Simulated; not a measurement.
# Zn2Te2, r2SCAN: a self-consistent calculation at fixed positions

Program: an electronic-structure code (development build), plane waves with its own PAW datasets. The cell matches entry 9008880 of the Crystallography Open Database, at 1.044 times its volume per atom.

## Input

Lengths are in Å, energies in eV and positions fractional. Keys for the starting density, mixing and convergence are left out.

```yaml
crystal:
  lattice:
    - [4.33220259, 0.0, 0.0]
    - [-2.16610129, 3.75179904, 0.0]
    - [0.0, 0.0, 7.09182578]
  atoms:
    - { symbol: Zn, position: [0.33333, 0.66667, 0.0] }
    - { symbol: Zn, position: [0.66666, 0.33333, 0.5] }
    - { symbol: Te, position: [0.33333, 0.66667, 0.385] }
    - { symbol: Te, position: [0.66666, 0.33333, 0.885] }
kpoints:
  mp_grid: { grid: [5, 5, 3], shift: [0.0, 0.0, 0.0] }
magnetization:
  spin_polarized: false
scf:
  occupations: { method: tetrahedron }
  lower_state_search: "off"
hamiltonian:
  pseudopotentials: { kind: paw }
  xc: r2scan
basis:
  ecutwfc: 500
```

## Result

- Free energy: -20643.1848 eV per cell, -5160.7962 eV per atom (its zero depends on the PAW datasets)
- Valence electrons: 56
- k-points at the start of the run: 10
- Spin: not polarised

Electrons near each atom are the smooth valence density's integral over a sphere (radii in Å: Zn 1.40, Te 1.40). The spheres may overlap, only waves up to 11 Å⁻¹ are summed, and the values aren't ionic charges.

| Atom | Electrons |
|---|---|
| Zn 1 | 11.21 |
| Zn 2 | 11.21 |
| Te 3 | 14.25 |
| Te 4 | 14.25 |

Long-wave Fourier components of the smooth valence density, as its integral over the cell times exp(-iG·r), in electrons:

| h k l | d, Å | Re | Im |
|---|---|---|---|
| 0 1 0 | 3.752 | -20.5 | 0.00 |
| 1 0 0 | 3.752 | -20.5 | 0.00 |
| 1 -1 0 | 3.752 | -20.5 | 0.00 |
| 0 0 2 | 3.546 | 21.0 | 21.3 |
| 0 1 1 | 3.316 | 11.7 | 2.07 |
| 0 1 -1 | 3.316 | -11.7 | 2.07 |
| 1 0 1 | 3.316 | -11.7 | -2.07 |
| 1 0 -1 | 3.316 | 11.7 | -2.07 |
| 1 -1 1 | 3.316 | 11.7 | 2.07 |
| 1 -1 -1 | 3.316 | -11.7 | 2.07 |
| 0 1 2 | 2.577 | -8.71 | -8.05 |
| 0 1 -2 | 2.577 | -8.71 | 8.05 |
| 1 0 2 | 2.577 | -8.71 | -8.05 |
| 1 0 -2 | 2.577 | -8.71 | 8.05 |

This state isn't known to be the ground state.
